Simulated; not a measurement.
# NaO2Cu3, PBE0: a self-consistent calculation at fixed positions

Program: an electronic-structure code (development build), plane waves with its own PAW datasets. The cell is a known structure type with other elements put in, at an estimated volume. It was generated, and needn't be a real material.

## Input

Lengths are in Å, energies in eV and positions fractional. Keys for the starting density, mixing and convergence are left out.

```yaml
crystal:
  lattice:
    - [2.41040525, 4.17494219, 0.0]
    - [-2.41040525, 4.17494219, 0.0]
    - [0.0, 0.0, 4.99711533]
  atoms:
    - { symbol: Na, position: [0.0, 0.0, 0.5] }
    - { symbol: O, position: [0.3333, 0.3334, 0.19] }
    - { symbol: O, position: [0.6667, 0.6666, 0.81] }
    - { symbol: Cu, position: [0.5, 0.0, 0.0], spin: 1.0 }
    - { symbol: Cu, position: [0.5, 0.5, 0.0], spin: 1.0 }
    - { symbol: Cu, position: [0.0, 0.5, 0.0], spin: 1.0 }
kpoints:
  mp_grid: { grid: [3, 3, 2], shift: [0, 0, 0] }
magnetization:
  spin_polarized: true
scf:
  occupations: { method: cold, width: 0.1002 }
hamiltonian:
  pseudopotentials: { kind: paw }
  xc: pbe0
basis:
  ecutwfc: 420
```

## Result

The hybrid ran on the mesh above. Its free energy and density were then corrected to a 4×4×4 mesh, by adding the change that a PBE run showed between the two meshes.

- Free energy: -22491.1588 eV per cell, -3748.5265 eV per atom (its zero depends on the PAW datasets)
- Valence electrons: 78
- k-points at the start of the run: 8
- Spin: collinear, with every site's spin moment under 0.01 μB

Electrons near each atom are the smooth valence density's integral over a sphere (radii in Å: Na 1.40, O 0.95, Cu 1.40). The spheres may overlap, only waves up to 11 Å⁻¹ are summed, and the values aren't ionic charges.

| Atom | Electrons |
|---|---|
| Na 1 | 8.05 |
| O 2 | 6.01 |
| O 3 | 6.01 |
| Cu 4 | 20.27 |
| Cu 5 | 20.27 |
| Cu 6 | 20.27 |

Long-wave Fourier components of the smooth valence density, as its integral over the cell times exp(-iG·r), in electrons:

| h k l | d, Å | Re | Im |
|---|---|---|---|
| 0 0 1 | 4.997 | 47.5 | 0.00 |
| 0 1 0 | 4.175 | -14.2 | 0.00 |
| 1 0 0 | 4.175 | -14.2 | 0.00 |
| 1 1 0 | 4.175 | -14.2 | 0.00 |
| 0 1 1 | 3.204 | -30.9 | 0.00 |
| 0 1 -1 | 3.204 | -15.9 | 0.00 |
| 1 0 1 | 3.204 | -30.9 | 0.00 |
| 1 0 -1 | 3.204 | -15.9 | 0.00 |
| 1 1 1 | 3.204 | -15.9 | 0.00 |
| 1 1 -1 | 3.204 | -30.9 | 0.00 |
| 0 0 2 | 2.499 | 40.3 | 0.00 |
| 1 -1 0 | 2.410 | 0.52 | 0.00 |
| 1 2 0 | 2.410 | 0.52 | 0.00 |
| 2 1 0 | 2.410 | 0.52 | 0.00 |

This state isn't known to be the ground state.
